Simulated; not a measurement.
# Cl6HfTe4, PBEsol: a self-consistent calculation at fixed positions

Program: an electronic-structure code (development build), plane waves with its own PAW datasets. The cell is a known structure type with other elements put in, at an estimated volume, with no exact symmetry. It was generated, and needn't be a real material.

## Input

Lengths are in Å, energies in eV and positions fractional. Keys for the starting density, mixing and convergence are left out.

```yaml
crystal:
  lattice:
    - [6.96583204, 0.11090635, -0.06944433]
    - [0.7553373, 6.70594442, -0.17847603]
    - [1.95693682, 1.82490494, 7.3176766]
  atoms:
    - { symbol: Cl, position: [0.131746, 0.645873, 0.110608] }
    - { symbol: Cl, position: [0.885326, 0.347313, 0.883681] }
    - { symbol: Hf, position: [0.998189, 0.008841, 9.2e-05] }
    - { symbol: Cl, position: [0.224976, 0.019021, 0.699388] }
    - { symbol: Cl, position: [0.790457, 0.975431, 0.30892] }
    - { symbol: Cl, position: [0.279618, 0.127882, 0.082912] }
    - { symbol: Cl, position: [0.735435, 0.880517, 0.910232] }
    - { symbol: Te, position: [0.506185, 0.416544, 0.28795] }
    - { symbol: Te, position: [0.498593, 0.590919, 0.717153] }
    - { symbol: Te, position: [0.277015, 0.683401, 0.454207] }
    - { symbol: Te, position: [0.711343, 0.321354, 0.548306] }
kpoints:
  mp_grid: { grid: [3, 3, 3], shift: [0.5, 0.0, 0.5] }
magnetization:
  spin_polarized: false
scf:
  occupations: { method: fermi_dirac }
  lower_state_search: "off"
hamiltonian:
  pseudopotentials: { kind: paw }
  xc: pbesol
basis:
  ecutwfc: 420
```

## Result

- Free energy: -49578.9272 eV per cell, -4507.1752 eV per atom (its zero depends on the PAW datasets)
- Energy extrapolated to zero smearing: -49578.9252 eV per cell
- Valence electrons: 132
- k-points at the start of the run: 14
- Spin: not polarised

Electrons near each atom are the smooth valence density's integral over a sphere (radii in Å: Cl 1.28, Hf 1.40, Te 1.40). The spheres may overlap, only waves up to 11 Å⁻¹ are summed, and the values aren't ionic charges.

| Atom | Electrons |
|---|---|
| Cl 1 | 6.18 |
| Cl 2 | 6.24 |
| Hf 3 | 23.98 |
| Cl 4 | 6.21 |
| Cl 5 | 6.21 |
| Cl 6 | 6.20 |
| Cl 7 | 6.21 |
| Te 8 | 14.04 |
| Te 9 | 14.01 |
| Te 10 | 13.99 |
| Te 11 | 14.05 |

Long-wave Fourier components of the smooth valence density, as its integral over the cell times exp(-iG·r), in electrons:

| h k l | d, Å | Re | Im |
|---|---|---|---|
| 0 0 1 | 7.380 | 6.21 | 0.80 |
| 1 0 0 | 6.735 | -0.75 | -0.08 |
| 0 1 0 | 6.542 | 1.48 | -0.74 |
| 1 0 1 | 5.642 | 30.3 | -0.64 |
| 0 1 1 | 5.512 | 33.1 | -1.26 |
| 1 1 0 | 4.877 | 61.4 | -0.70 |
| 1 1 1 | 4.845 | 14.3 | -1.73 |
| 1 -1 0 | 4.527 | 21.6 | 0.99 |
| 1 0 -1 | 4.500 | 41.7 | -0.04 |
| 0 1 -1 | 4.448 | 36.4 | -2.02 |
| 1 -1 1 | 3.864 | 24.8 | 2.17 |
| 1 -1 -1 | 3.854 | 33.9 | 2.84 |
| 0 0 2 | 3.690 | 16.4 | 0.90 |
| 1 0 2 | 3.592 | 26.1 | 0.28 |

This state isn't known to be the ground state.
